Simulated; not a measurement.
# CaGe2Au2, a composed functional: a self-consistent calculation at fixed positions

Program: an electronic-structure code (development build), plane waves with its own PAW datasets. The cell is a crystal's, with a point defect. It was generated, and needn't be a real material.

## Input

Lengths are in Å, energies in eV and positions fractional. Keys for the starting density, mixing and convergence are left out.

```yaml
crystal:
  lattice:
    - [0.009714, 4.787332, 0.107489]
    - [4.229229, 0.009714, -0.071831]
    - [2.202409, 2.274413, -5.18481]
  atoms:
    - { symbol: Ca, position: [0.002645, 0.963839, 0.006942] }
    - { symbol: Ge, position: [0.705156, 0.231731, 0.520286] }
    - { symbol: Au, position: [0.242634, 0.749514, 0.497729] }
    - { symbol: Au, position: [0.379925, 0.372325, 0.248396] }
    - { symbol: Ge, position: [0.609958, 0.612115, 0.767176] }
kpoints:
  mp_grid: { grid: [4, 5, 4], shift: [0.5, 0.5, 0.0] }
magnetization:
  spin_polarized: false
scf:
  occupations: { method: fermi_dirac }
  lower_state_search: "off"
hamiltonian:
  pseudopotentials: { kind: paw }
  xc: { exchange: { rpbe: 0.14, rpw86: 0.86 }, correlation: pbesol }
basis:
  ecutwfc: 420
```

## Result

- Free energy: -36966.2997 eV per cell, -7393.2599 eV per atom (its zero depends on the PAW datasets)
- Energy extrapolated to zero smearing: -36966.2610 eV per cell
- Valence electrons: 76
- k-points at the start of the run: 40
- Spin: not polarised

Electrons near each atom are the smooth valence density's integral over a sphere (radii in Å: Ca 1.40, Ge 1.40, Au 1.40). The spheres may overlap, only waves up to 11 Å⁻¹ are summed, and the values aren't ionic charges.

| Atom | Electrons |
|---|---|
| Ca 1 | 8.33 |
| Ge 2 | 13.03 |
| Au 3 | 18.06 |
| Au 4 | 18.17 |
| Ge 5 | 13.13 |

Long-wave Fourier components of the smooth valence density, as its integral over the cell times exp(-iG·r), in electrons:

| h k l | d, Å | Re | Im |
|---|---|---|---|
| 0 0 1 | 5.196 | -18.7 | -3.02 |
| 1 0 0 | 4.424 | -15.1 | -7.05 |
| 1 0 1 | 4.271 | -10.5 | 5.84 |
| 0 1 1 | 3.962 | -11.3 | 0.24 |
| 0 1 0 | 3.872 | -10.5 | 1.72 |
| 1 1 1 | 3.176 | 6.02 | -1.84 |
| 1 -1 0 | 3.159 | 5.67 | -4.05 |
| 1 0 -1 | 2.870 | 21.5 | 2.30 |
| 1 -1 -1 | 2.768 | 26.6 | 3.60 |
| 1 0 2 | 2.746 | 19.0 | -1.77 |
| 0 1 2 | 2.724 | 16.3 | 2.87 |
| 1 1 0 | 2.717 | 25.8 | 6.74 |
| 1 1 2 | 2.703 | 25.0 | 1.25 |
| 0 1 -1 | 2.637 | 14.9 | -0.14 |

This state isn't known to be the ground state.
